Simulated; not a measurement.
# Ta2Te6Cu2, PBE +U: a self-consistent calculation at fixed positions

Program: an electronic-structure code (development build), plane waves with its own PAW datasets. The cell is a known structure type with other elements put in, at an estimated volume. It was generated, and needn't be a real material.

## Input

Lengths are in Å, energies in eV and positions fractional. Keys for the starting density, mixing and convergence are left out.

```yaml
crystal:
  lattice:
    - [7.372267, 0.0, 0.0]
    - [0.0, 3.608002, 0.0]
    - [-3.255572, 0.0, 9.369796]
  atoms:
    - { symbol: Ta, position: [0.3339, 0.3443, 0.30055] }
    - { symbol: Ta, position: [0.6661, 0.8443, 0.69945] }
    - { symbol: Te, position: [0.9392, 0.362, 0.1864] }
    - { symbol: Te, position: [0.0608, 0.862, 0.8136] }
    - { symbol: Te, position: [0.4835, 0.863, 0.1588] }
    - { symbol: Te, position: [0.5165, 0.363, 0.8412] }
    - { symbol: Te, position: [0.7177, 0.367, 0.497] }
    - { symbol: Te, position: [0.2823, 0.867, 0.503] }
    - { symbol: Cu, position: [0.1151, 0.863, 0.0891], spin: 1.0 }
    - { symbol: Cu, position: [0.8849, 0.363, 0.9109], spin: 1.0 }
kpoints:
  mp_grid: { grid: [3, 5, 2], shift: [0.0, 0.5, 0.0] }
magnetization:
  spin_polarized: true
scf:
  occupations: { method: fermi_dirac }
hamiltonian:
  pseudopotentials: { kind: paw }
  xc: pbe
  hubbard:
    sites: [{ species: Cu, l: d, u_eff: 5.69 }]
    projectors: all-electron-ortho-atomic
basis:
  ecutwfc: 420
```

## Result

- Free energy: -74995.5397 eV per cell, -7499.5540 eV per atom (its zero depends on the PAW datasets)
- Energy extrapolated to zero smearing: -74995.4917 eV per cell
- Valence electrons: 160
- k-points at the start of the run: 12
- Spin: collinear, with every site's spin moment under 0.01 μB

Electrons near each atom are the smooth valence density's integral over a sphere (radii in Å: Ta 1.40, Te 1.40, Cu 1.40). The spheres may overlap, only waves up to 11 Å⁻¹ are summed, and the values aren't ionic charges.

| Atom | Electrons |
|---|---|
| Ta 1 | 11.18 |
| Ta 2 | 11.18 |
| Te 3 | 14.21 |
| Te 4 | 14.21 |
| Te 5 | 14.23 |
| Te 6 | 14.23 |
| Te 7 | 14.20 |
| Te 8 | 14.20 |
| Cu 9 | 18.82 |
| Cu 10 | 18.82 |

Long-wave Fourier components of the smooth valence density, as its integral over the cell times exp(-iG·r), in electrons:

| h k l | d, Å | Re | Im |
|---|---|---|---|
| 0 0 1 | 9.370 | 21.6 | 0.00 |
| 1 0 0 | 6.964 | 8.03 | 0.00 |
| 1 0 -1 | 6.750 | 50.0 | 0.00 |
| 1 0 1 | 4.875 | 4.27 | 0.00 |
| 0 0 2 | 4.685 | -3.28 | 0.00 |
| 1 0 -2 | 4.659 | 14.7 | 0.00 |
| 2 0 -1 | 3.682 | 29.5 | 0.00 |
| 2 0 0 | 3.482 | 12.9 | 0.00 |
| 1 0 2 | 3.404 | -0.80 | 0.00 |
| 2 0 -2 | 3.375 | -9.62 | 0.00 |
| 0 1 1 | 3.367 | -1.02 | -1.48 |
| 0 1 -1 | 3.367 | 1.02 | 1.48 |
| 1 0 -3 | 3.280 | 12.7 | 0.00 |
| 1 1 0 | 3.204 | 26.6 | -25.4 |

This state isn't known to be the ground state.
